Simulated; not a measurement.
# WCu, PBE0: a self-consistent calculation at fixed positions

Program: an electronic-structure code (development build), plane waves with its own PAW datasets. The cell is a known structure type with other elements put in, then strained and with its atoms displaced. It was generated, and needn't be a real material.

## Input

Lengths are in Å, energies in eV and positions fractional. Keys for the starting density, mixing and convergence are left out.

```yaml
crystal:
  lattice:
    - [3.048785, -0.01018, -0.028019]
    - [-0.01018, 3.050359, 0.059919]
    - [-0.028019, 0.059919, 3.056881]
  atoms:
    - { symbol: W, position: [0.003342, 0.959422, 0.919805] }
    - { symbol: Cu, position: [0.437789, 0.448643, 0.522541] }
kpoints:
  mp_grid: { grid: [4, 4, 4], shift: [0, 0, 0] }
magnetization:
  spin_polarized: false
scf:
  occupations: { method: fermi_dirac }
hamiltonian:
  pseudopotentials: { kind: paw }
  xc: pbe0
basis:
  ecutwfc: 420
```

## Result

The hybrid ran on the mesh above. Its free energy and density were then corrected to a 6×6×6 mesh, by adding the change that a PBE run showed between the two meshes.

- Free energy: -17005.3666 eV per cell, -8502.6833 eV per atom (its zero depends on the PAW datasets)
- Valence electrons: 33
- k-points at the start of the run: 36
- Spin: not polarised

Electrons near each atom are the smooth valence density's integral over a sphere (radii in Å: W 1.40, Cu 1.40). The spheres may overlap, only waves up to 11 Å⁻¹ are summed, and the values aren't ionic charges.

| Atom | Electrons |
|---|---|
| W 1 | 12.42 |
| Cu 2 | 19.27 |

Long-wave Fourier components of the smooth valence density, as its integral over the cell times exp(-iG·r), in electrons:

| h k l | d, Å | Re | Im |
|---|---|---|---|
| 0 0 1 | 3.055 | -8.08 | 5.71 |
| 0 1 0 | 3.049 | -6.78 | -2.80 |
| 1 0 0 | 3.048 | -6.19 | -5.79 |
| 0 1 1 | 2.201 | 15.3 | 5.35 |
| 1 0 -1 | 2.178 | 14.3 | 3.91 |
| 1 -1 0 | 2.162 | 16.3 | -0.38 |
| 1 1 0 | 2.149 | 13.3 | 8.87 |
| 1 0 1 | 2.138 | 15.4 | 4.96 |
| 0 1 -1 | 2.117 | 14.7 | 4.28 |
| 1 -1 -1 | 1.800 | -7.96 | -4.29 |
| 1 1 1 | 1.770 | -6.42 | -3.58 |
| 1 1 -1 | 1.746 | -3.88 | -8.32 |
| 1 -1 1 | 1.732 | -7.29 | 1.35 |
| 0 0 2 | 1.527 | 9.54 | -0.67 |

This state isn't known to be the ground state.
